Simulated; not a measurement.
# Si10Cr, a composed functional: a self-consistent calculation at fixed positions

Program: an electronic-structure code (development build), plane waves with its own PAW datasets. The system is an isolated atom, molecule or cluster in a periodic box.

## Input

Lengths are in Å, energies in eV and positions fractional. Keys for the starting density, mixing and convergence are left out.

```yaml
crystal:
  lattice:
    - [11.678614, 0.0, 0.0]
    - [0.0, 11.678614, 0.0]
    - [0.0, 0.0, 11.678614]
  atoms:
    - { symbol: Si, position: [0.5, 0.327578034, 0.376274005] }
    - { symbol: Si, position: [0.343237279, 0.65475444, 0.464459916] }
    - { symbol: Si, position: [0.343237279, 0.34524556, 0.464459916] }
    - { symbol: Cr, position: [0.5, 0.5, 0.5], spin: 3 }
    - { symbol: Si, position: [0.343237279, 0.593114405, 0.627960912] }
    - { symbol: Si, position: [0.343237279, 0.406885595, 0.627960912] }
    - { symbol: Si, position: [0.5, 0.672421966, 0.376274005] }
    - { symbol: Si, position: [0.656762721, 0.65475444, 0.464459916] }
    - { symbol: Si, position: [0.656762721, 0.34524556, 0.464459916] }
    - { symbol: Si, position: [0.656762721, 0.593114405, 0.627960912] }
    - { symbol: Si, position: [0.656762721, 0.406885595, 0.627960912] }
kpoints:
  mp_grid: { grid: [1, 1, 1], shift: [0, 0, 0] }
magnetization:
  spin_polarized: true
scf:
  occupations: { method: fermi_dirac }
hamiltonian:
  pseudopotentials: { kind: paw }
  xc:
    exchange: hjs_pbesol
    correlation: pbesol
    exx: { coeff: 0.329, omega: 0.265 }
basis:
  ecutwfc: 420
```

## Result

- Free energy: -9616.5637 eV per cell, -874.2331 eV per atom (its zero depends on the PAW datasets)
- Energy extrapolated to zero smearing: -9616.5487 eV per cell
- Valence electrons: 54
- k-points at the start of the run: 1
- Spin: collinear
- Total spin moment of the cell: about 2.0 μB

Electrons near each atom are the smooth valence density's integral over a sphere (radii in Å: Si 1.40, Cr 1.40). The spheres may overlap, only waves up to 11 Å⁻¹ are summed, and the values aren't ionic charges. The spin moments are the program's own, from other spheres that don't overlap.

| Atom | Electrons | Spin moment, μB |
|---|---|---|
| Si 1 | 3.60 | -0.13 |
| Si 2 | 3.59 | -0.02 |
| Si 3 | 3.59 | -0.02 |
| Cr 4 | 13.59 | 2.90 |
| Si 5 | 3.54 | -0.01 |
| Si 6 | 3.54 | -0.01 |
| Si 7 | 3.60 | -0.13 |
| Si 8 | 3.59 | -0.02 |
| Si 9 | 3.59 | -0.02 |
| Si 10 | 3.54 | -0.01 |
| Si 11 | 3.54 | -0.01 |

Long-wave Fourier components of the smooth valence density, as its integral over the cell times exp(-iG·r), in electrons:

| h k l | d, Å | Re | Im |
|---|---|---|---|
| 0 0 1 | 11.679 | -43.3 | 2.22 |
| 0 1 0 | 11.679 | -37.5 | 0.00 |
| 1 0 0 | 11.679 | -37.2 | 0.00 |
| 0 1 1 | 8.258 | 30.6 | -4.16 |
| 0 1 -1 | 8.258 | 30.6 | 4.16 |
| 1 0 1 | 8.258 | 30.4 | 1.01 |
| 1 0 -1 | 8.258 | 30.4 | -1.01 |
| 1 1 0 | 8.258 | 26.7 | 0.00 |
| 1 -1 0 | 8.258 | 26.7 | 0.00 |
| 1 1 1 | 6.743 | -22.6 | 1.17 |
| 1 1 -1 | 6.743 | -22.6 | -1.17 |
| 1 -1 1 | 6.743 | -22.6 | 1.17 |
| 1 -1 -1 | 6.743 | -22.6 | -1.17 |
| 0 0 2 | 5.839 | 22.5 | -0.89 |

This state isn't known to be the ground state.
